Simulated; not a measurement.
# RhZr, PBE0: a self-consistent calculation at fixed positions

Program: an electronic-structure code (development build), plane waves with its own PAW datasets. The cell is a known structure type with other elements put in, at an estimated volume. It was generated, and needn't be a real material.

## Input

Lengths are in Å, energies in eV and positions fractional. Keys for the starting density, mixing and convergence are left out.

```yaml
crystal:
  lattice:
    - [3.27579, 0.0, 0.0]
    - [0.0, 3.27579, 0.0]
    - [0.0, 0.0, 3.27579]
  atoms:
    - { symbol: Rh, position: [0.0, 0.0, 0.0] }
    - { symbol: Zr, position: [0.5, 0.5, 0.5] }
kpoints:
  mp_grid: { grid: [4, 4, 4], shift: [0, 0, 0] }
magnetization:
  spin_polarized: false
scf:
  occupations: { method: fermi_dirac, width: 0.0991 }
hamiltonian:
  pseudopotentials: { kind: paw }
  xc: pbe0
basis:
  ecutwfc: 420
```

## Result

The hybrid ran on the mesh above. Its free energy and density were then corrected to a 6×6×6 mesh, by adding the change that a PBE run showed between the two meshes.

- Free energy: -10591.6823 eV per cell, -5295.8412 eV per atom (its zero depends on the PAW datasets)
- Valence electrons: 29
- k-points at the start of the run: 10
- Spin: not polarised

Electrons near each atom are the smooth valence density's integral over a sphere (radii in Å: Rh 1.40, Zr 1.40). The spheres may overlap, only waves up to 11 Å⁻¹ are summed, and the values aren't ionic charges.

| Atom | Electrons |
|---|---|
| Rh 1 | 16.42 |
| Zr 2 | 10.02 |

Long-wave Fourier components of the smooth valence density, as its integral over the cell times exp(-iG·r), in electrons:

| h k l | d, Å | Re | Im |
|---|---|---|---|
| 0 0 1 | 3.276 | 5.08 | 0.00 |
| 0 1 0 | 3.276 | 5.08 | 0.00 |
| 1 0 0 | 3.276 | 5.08 | 0.00 |
| 0 1 1 | 2.316 | 12.2 | 0.00 |
| 0 1 -1 | 2.316 | 12.2 | 0.00 |
| 1 0 1 | 2.316 | 12.2 | 0.00 |
| 1 0 -1 | 2.316 | 12.2 | 0.00 |
| 1 1 0 | 2.316 | 12.2 | 0.00 |
| 1 -1 0 | 2.316 | 12.2 | 0.00 |
| 1 1 1 | 1.891 | 3.18 | 0.00 |
| 1 1 -1 | 1.891 | 3.18 | 0.00 |
| 1 -1 1 | 1.891 | 3.18 | 0.00 |
| 1 -1 -1 | 1.891 | 3.18 | 0.00 |
| 0 0 2 | 1.638 | 6.51 | 0.00 |

This state isn't known to be the ground state.
